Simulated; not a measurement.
# Ag2Cr2Se4, PBE: a self-consistent calculation at fixed positions

Program: an electronic-structure code (development build), plane waves with its own PAW datasets. The cell is strained, with displaced atoms. It was generated, and needn't be a real material.

## Input

Lengths are in Å, energies in eV and positions fractional. Keys for the starting density, mixing and convergence are left out.

```yaml
crystal:
  lattice:
    - [5.251982, 3.060378, -0.139064]
    - [-1.893922, 3.308515, -0.085358]
    - [0.02002, -2.383553, 7.257914]
  atoms:
    - { symbol: Ag, position: [0.089044, 0.22255, 0.449385] }
    - { symbol: Ag, position: [0.588206, 0.757887, 0.439208] }
    - { symbol: Cr, position: [0.009002, 0.988313, 0.019317] }
    - { symbol: Cr, position: [0.507748, 0.465723, 0.994443] }
    - { symbol: Se, position: [0.166235, 0.373606, 0.804128] }
    - { symbol: Se, position: [0.628779, 0.963214, 0.819324] }
    - { symbol: Se, position: [0.400248, 0.109304, 0.18273] }
    - { symbol: Se, position: [0.862415, 0.640531, 0.180851] }
kpoints:
  mp_grid: { grid: [3, 5, 3], shift: [0.5, 0.5, 0.5] }
magnetization:
  spin_polarized: false
scf:
  occupations: { method: fermi_dirac }
  lower_state_search: "off"
hamiltonian:
  pseudopotentials: { kind: paw }
  xc: pbe
basis:
  ecutwfc: 420
```

## Result

- Free energy: -43812.4921 eV per cell, -5476.5615 eV per atom (its zero depends on the PAW datasets)
- Energy extrapolated to zero smearing: -43812.3096 eV per cell
- Valence electrons: 130
- k-points at the start of the run: 23
- Spin: not polarised

Electrons near each atom are the smooth valence density's integral over a sphere (radii in Å: Ag 1.40, Cr 1.40, Se 1.40). The spheres may overlap, only waves up to 11 Å⁻¹ are summed, and the values aren't ionic charges.

| Atom | Electrons |
|---|---|
| Ag 1 | 17.94 |
| Ag 2 | 17.92 |
| Cr 3 | 13.34 |
| Cr 4 | 13.86 |
| Se 5 | 15.10 |
| Se 6 | 15.17 |
| Se 7 | 15.17 |
| Se 8 | 15.24 |

Long-wave Fourier components of the smooth valence density, as its integral over the cell times exp(-iG·r), in electrons:

| h k l | d, Å | Re | Im |
|---|---|---|---|
| 0 0 1 | 7.181 | 16.2 | -12.6 |
| 1 0 0 | 5.978 | -5.04 | 0.30 |
| 1 0 -1 | 5.071 | -7.56 | 2.54 |
| 1 0 1 | 4.231 | 1.71 | 0.43 |
| 0 1 -1 | 3.724 | -8.41 | -0.75 |
| 0 1 0 | 3.642 | 8.32 | -5.49 |
| 0 0 2 | 3.591 | 9.11 | 15.0 |
| 1 0 -2 | 3.360 | 1.89 | 6.01 |
| 1 1 -1 | 3.230 | 29.5 | 22.4 |
| 1 -1 0 | 3.176 | 30.5 | 16.0 |
| 1 -1 1 | 3.096 | -28.4 | -32.2 |
| 0 1 -2 | 3.048 | -3.14 | 0.22 |
| 1 1 0 | 3.048 | -35.0 | -10.9 |
| 2 0 0 | 2.989 | 25.5 | -23.8 |

This state isn't known to be the ground state.
